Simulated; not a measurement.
# P4Cu2Y2, r2SCAN +U: a self-consistent calculation at fixed positions

Program: an electronic-structure code (development build), plane waves with its own PAW datasets. The cell matches entry 1531280 of the Crystallography Open Database, at 1.042 times its volume per atom.

## Input

Lengths are in Å, energies in eV and positions fractional. Keys for the starting density, mixing and convergence are left out.

```yaml
crystal:
  lattice:
    - [2.68097, 2.709913, 0.0]
    - [2.68097, -2.709913, 0.0]
    - [0.0, 0.0, -9.825582]
  atoms:
    - { symbol: P, position: [0.25, 0.25, 0.0] }
    - { symbol: P, position: [0.75, 0.75, 0.0] }
    - { symbol: Cu, position: [0.25, 0.25, 0.5] }
    - { symbol: Cu, position: [0.75, 0.75, 0.5] }
    - { symbol: "Y", position: [0.25, 0.75, 0.76584] }
    - { symbol: "Y", position: [0.75, 0.25, 0.23416] }
    - { symbol: P, position: [0.25, 0.75, 0.3414] }
    - { symbol: P, position: [0.75, 0.25, 0.6586] }
kpoints:
  mp_grid: { grid: [5, 5, 2], shift: [0.0, 0.0, 0.5] }
magnetization:
  spin_polarized: false
scf:
  occupations: { method: cold, width: 0.0168 }
  lower_state_search: "off"
hamiltonian:
  pseudopotentials: { kind: paw }
  xc: r2scan
  hubbard:
    projectors: all-electron-ortho-atomic
    sites: [{ species: "Y", l: d, u_eff: 6.39 }]
basis:
  ecutwfc: 500
```

## Result

- Free energy: -24016.4728 eV per cell, -3002.0591 eV per atom (its zero depends on the PAW datasets)
- Energy extrapolated to zero smearing: -24016.4725 eV per cell
- Valence electrons: 80
- k-points at the start of the run: 9
- Spin: not polarised

Electrons near each atom are the smooth valence density's integral over a sphere (radii in Å: P 1.39, Cu 1.40, Y 1.40). The spheres may overlap, only waves up to 11 Å⁻¹ are summed, and the values aren't ionic charges.

| Atom | Electrons |
|---|---|
| P 1 | 4.45 |
| P 2 | 4.45 |
| Cu 3 | 18.80 |
| Cu 4 | 18.80 |
| Y 5 | 8.66 |
| Y 6 | 8.66 |
| P 7 | 4.81 |
| P 8 | 4.81 |

Eigenvalues of the Hubbard occupation matrices (for one spin):

- Y 5 4d: 0.13 0.14 0.18 0.18 0.18
- Y 6 4d: 0.13 0.14 0.18 0.18 0.18

Long-wave Fourier components of the smooth valence density, as its integral over the cell times exp(-iG·r), in electrons:

| h k l | d, Å | Re | Im |
|---|---|---|---|
| 0 0 1 | 9.826 | -30.8 | 0.00 |
| 0 0 2 | 4.913 | 22.8 | 0.00 |
| 0 1 1 | 3.554 | -7.84 | 0.00 |
| 0 1 -1 | 3.554 | 7.84 | 0.00 |
| 1 0 1 | 3.554 | 7.84 | 0.00 |
| 1 0 -1 | 3.554 | -7.84 | 0.00 |
| 0 0 3 | 3.275 | -25.2 | 0.00 |
| 0 1 2 | 3.012 | -5.43 | 0.00 |
| 0 1 -2 | 3.012 | 5.43 | 0.00 |
| 1 0 2 | 3.012 | 5.43 | 0.00 |
| 1 0 -2 | 3.012 | -5.43 | 0.00 |
| 1 -1 0 | 2.710 | 18.7 | 0.00 |
| 1 1 0 | 2.681 | -18.7 | 0.00 |
| 1 -1 1 | 2.612 | -24.2 | 0.00 |

This state isn't known to be the ground state.
